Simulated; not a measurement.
# GeBaAg2Se4, PBE: a self-consistent calculation at fixed positions

Program: an electronic-structure code (development build), plane waves with its own PAW datasets. The cell is strained, with displaced atoms. It was generated, and needn't be a real material.

## Input

Lengths are in Å, energies in eV and positions fractional. Keys for the starting density, mixing and convergence are left out.

```yaml
crystal:
  lattice:
    - [-3.533051, 3.70094, 4.096627]
    - [3.543982, -3.734139, 4.135192]
    - [3.470105, 3.67297, -4.125844]
  atoms:
    - { symbol: Ge, position: [0.498664, 0.499003, 0.983891] }
    - { symbol: Ba, position: [0.995091, 0.989659, 0.996209] }
    - { symbol: Ag, position: [0.733281, 0.209131, 0.519773] }
    - { symbol: Ag, position: [0.298301, 0.79131, 0.484398] }
    - { symbol: Se, position: [0.855867, 0.835394, 0.366887] }
    - { symbol: Se, position: [0.460314, 0.46684, 0.61714] }
    - { symbol: Se, position: [0.158801, 0.555524, 0.021248] }
    - { symbol: Se, position: [0.517906, 0.141945, 0.978084] }
kpoints:
  mp_grid: { grid: [4, 4, 4], shift: [0.0, 0.5, 0.5] }
magnetization:
  spin_polarized: false
scf:
  occupations: { method: fermi_dirac }
  lower_state_search: "off"
hamiltonian:
  pseudopotentials: { kind: paw }
  xc: pbe
basis:
  ecutwfc: 420
```

## Result

- Free energy: -47307.3210 eV per cell, -5913.4151 eV per atom (its zero depends on the PAW datasets)
- Energy extrapolated to zero smearing: -47307.3200 eV per cell
- Valence electrons: 126
- k-points at the start of the run: 32
- Spin: not polarised

Electrons near each atom are the smooth valence density's integral over a sphere (radii in Å: Ge 1.40, Ba 1.40, Ag 1.40, Se 1.40). The spheres may overlap, only waves up to 11 Å⁻¹ are summed, and the values aren't ionic charges.

| Atom | Electrons |
|---|---|
| Ge 1 | 13.29 |
| Ba 2 | 7.31 |
| Ag 3 | 17.92 |
| Ag 4 | 18.11 |
| Se 5 | 15.12 |
| Se 6 | 15.16 |
| Se 7 | 15.16 |
| Se 8 | 15.09 |

Long-wave Fourier components of the smooth valence density, as the integral over the cell of the density times exp(-iG·r), in electrons:

| h k l | d, Å | Re | Im |
|---|---|---|---|
| 0 1 -1 | 5.514 | -29.4 | 0.88 |
| 1 0 0 | 5.470 | -23.4 | -1.86 |
| 0 1 0 | 5.345 | -7.82 | 3.37 |
| 1 0 -1 | 5.332 | -5.81 | 3.80 |
| 1 -1 0 | 5.126 | -7.33 | 0.40 |
| 0 0 1 | 5.038 | -6.17 | 0.85 |
| 1 1 -1 | 4.116 | -29.2 | 1.92 |
| 1 -1 1 | 3.687 | 8.46 | -3.31 |
| 1 -1 -1 | 3.507 | 7.16 | -3.48 |
| 0 2 -1 | 3.221 | 32.4 | -38.2 |
| 2 0 -1 | 3.198 | 33.4 | -39.9 |
| 1 1 -2 | 3.193 | 32.2 | 31.3 |
| 1 1 0 | 3.182 | 34.5 | 34.3 |
| 1 -2 1 | 3.061 | 13.4 | -23.0 |

This state isn't known to be the ground state.
